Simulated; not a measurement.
# HfAu3, r2SCAN: a self-consistent calculation at fixed positions

Program: an electronic-structure code (development build), plane waves with its own PAW datasets. The cell is a known structure type with other elements put in, at an estimated volume. It was generated, and needn't be a real material.

## Input

Lengths are in Å, energies in eV and positions fractional. Keys for the starting density, mixing and convergence are left out.

```yaml
crystal:
  lattice:
    - [4.242065, 0.0, 0.0]
    - [0.0, 4.242065, 0.0]
    - [0.0, 0.0, 4.242065]
  atoms:
    - { symbol: Hf, position: [0.0, 0.0, 0.0] }
    - { symbol: Au, position: [0.0, 0.5, 0.5] }
    - { symbol: Au, position: [0.5, 0.0, 0.5] }
    - { symbol: Au, position: [0.5, 0.5, 0.0] }
kpoints:
  mp_grid: { grid: [4, 4, 4], shift: [0.0, 0.0, 0.0] }
magnetization:
  spin_polarized: false
scf:
  occupations: { method: gaussian, width: 0.1428 }
  lower_state_search: "off"
hamiltonian:
  pseudopotentials: { kind: paw }
  xc: r2scan
basis:
  ecutwfc: 500
```

## Result

- Free energy: -55224.4549 eV per cell, -13806.1137 eV per atom (its zero depends on the PAW datasets)
- Energy extrapolated to zero smearing: -55224.4325 eV per cell
- Valence electrons: 83
- k-points at the start of the run: 10
- Spin: not polarised

Electrons near each atom are the smooth valence density's integral over a sphere (radii in Å: Hf 1.40, Au 1.40). The spheres may overlap, only waves up to 11 Å⁻¹ are summed, and the values aren't ionic charges.

| Atom | Electrons |
|---|---|
| Hf 1 | 23.67 |
| Au 2 | 17.90 |
| Au 3 | 17.90 |
| Au 4 | 17.90 |

Long-wave Fourier components of the smooth valence density, as the integral over the cell of the density times exp(-iG·r), in electrons:

| h k l | d, Å | Re | Im |
|---|---|---|---|
| 0 0 1 | 4.242 | 5.85 | 0.00 |
| 0 1 0 | 4.242 | 5.85 | 0.00 |
| 1 0 0 | 4.242 | 5.85 | 0.00 |
| 0 1 1 | 3.000 | 5.53 | 0.00 |
| 0 1 -1 | 3.000 | 5.53 | 0.00 |
| 1 0 1 | 3.000 | 5.53 | 0.00 |
| 1 0 -1 | 3.000 | 5.53 | 0.00 |
| 1 1 0 | 3.000 | 5.53 | 0.00 |
| 1 -1 0 | 3.000 | 5.53 | 0.00 |
| 1 1 1 | 2.449 | 43.2 | 0.00 |
| 1 1 -1 | 2.449 | 43.2 | 0.00 |
| 1 -1 1 | 2.449 | 43.2 | 0.00 |
| 1 -1 -1 | 2.449 | 43.2 | 0.00 |
| 0 0 2 | 2.121 | 36.2 | 0.00 |

This state isn't known to be the ground state.
